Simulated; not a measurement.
# Fe2Ti2O6, PBE +U: a self-consistent calculation at fixed positions

Program: an electronic-structure code (development build), plane waves with its own PAW datasets. The cell matches entry 9000910 of the Crystallography Open Database, at 0.981 times its volume per atom.

## Input

Lengths are in Å, energies in eV and positions fractional. Keys for the starting density, mixing and convergence are left out.

```yaml
crystal:
  lattice:
    - [2.55386476, 1.47447788, 4.71080056]
    - [-2.55386476, 1.47447788, 4.71080056]
    - [0.0, -2.94894583, 4.71080056]
  atoms:
    - { symbol: Fe, position: [0.35732, 0.35732, 0.35732] }
    - { symbol: Fe, position: [0.64268, 0.64268, 0.64268] }
    - { symbol: Ti, position: [0.14748, 0.14748, 0.14748] }
    - { symbol: Ti, position: [0.85252, 0.85252, 0.85252] }
    - { symbol: O, position: [0.56342, 0.95099, 0.21984] }
    - { symbol: O, position: [0.21984, 0.56342, 0.95099] }
    - { symbol: O, position: [0.95099, 0.21984, 0.56342] }
    - { symbol: O, position: [0.43658, 0.04901, 0.78016] }
    - { symbol: O, position: [0.78016, 0.43658, 0.04901] }
    - { symbol: O, position: [0.04901, 0.78016, 0.43658] }
kpoints:
  mp_grid: { grid: [4, 4, 4], shift: [0.5, 0.5, 0.5] }
magnetization:
  spin_polarized: true
scf:
  occupations: { method: fermi_dirac }
hamiltonian:
  pseudopotentials: { kind: paw }
  xc: pbe
  hubbard:
    projectors: all-electron-ortho-atomic
    sites:
      - { species: Fe, l: d, u_eff: 1.88 }
      - { species: Ti, l: d, u_eff: 5.7 }
basis:
  ecutwfc: 420
```

## Result

- Free energy: -17361.1486 eV per cell, -1736.1149 eV per atom (its zero depends on the PAW datasets)
- Energy extrapolated to zero smearing: -17361.1477 eV per cell
- Valence electrons: 92
- k-points at the start of the run: 32 (the crystal's symmetry wasn't imposed)
- Spin: collinear
- Total spin moment of the cell: about 8.0 μB

Electrons near each atom are the smooth valence density's integral over a sphere (radii in Å: Fe 1.40, Ti 1.40, O 0.95). The spheres may overlap, only waves up to 11 Å⁻¹ are summed, and the values aren't ionic charges. The spin moments are the program's own, from other spheres that don't overlap.

| Atom | Electrons | Spin moment, μB |
|---|---|---|
| Fe 1 | 15.38 | 3.36 |
| Fe 2 | 15.37 | 3.37 |
| Ti 3 | 11.91 | 0.07 |
| Ti 4 | 11.91 | 0.07 |
| O 5 | 5.78 | 0.06 |
| O 6 | 5.78 | 0.05 |
| O 7 | 5.78 | 0.05 |
| O 8 | 5.78 | 0.05 |
| O 9 | 5.78 | 0.06 |
| O 10 | 5.78 | 0.05 |

Long-wave Fourier components of the smooth valence density, as its integral over the cell times exp(-iG·r), in electrons:

| h k l | d, Å | Re | Im |
|---|---|---|---|
| 1 1 1 | 4.711 | 3.88 | 0.00 |
| 0 1 0 | 4.221 | -3.49 | -0.03 |
| 1 0 0 | 4.221 | -3.47 | -0.01 |
| 0 0 1 | 4.221 | -3.51 | 0.04 |
| 1 1 0 | 3.749 | -13.2 | 0.06 |
| 0 1 1 | 3.749 | -13.2 | -0.01 |
| 1 0 1 | 3.749 | -13.2 | -0.05 |
| 1 2 1 | 2.761 | -28.4 | -0.06 |
| 2 1 1 | 2.761 | -28.4 | -0.02 |
| 1 1 2 | 2.761 | -28.4 | 0.06 |
| 0 1 -1 | 2.554 | 21.4 | 0.01 |
| 1 0 -1 | 2.554 | 21.3 | 0.00 |
| 1 -1 0 | 2.554 | 21.3 | 0.00 |
| 2 2 1 | 2.382 | 2.35 | 0.17 |

This state isn't known to be the ground state.
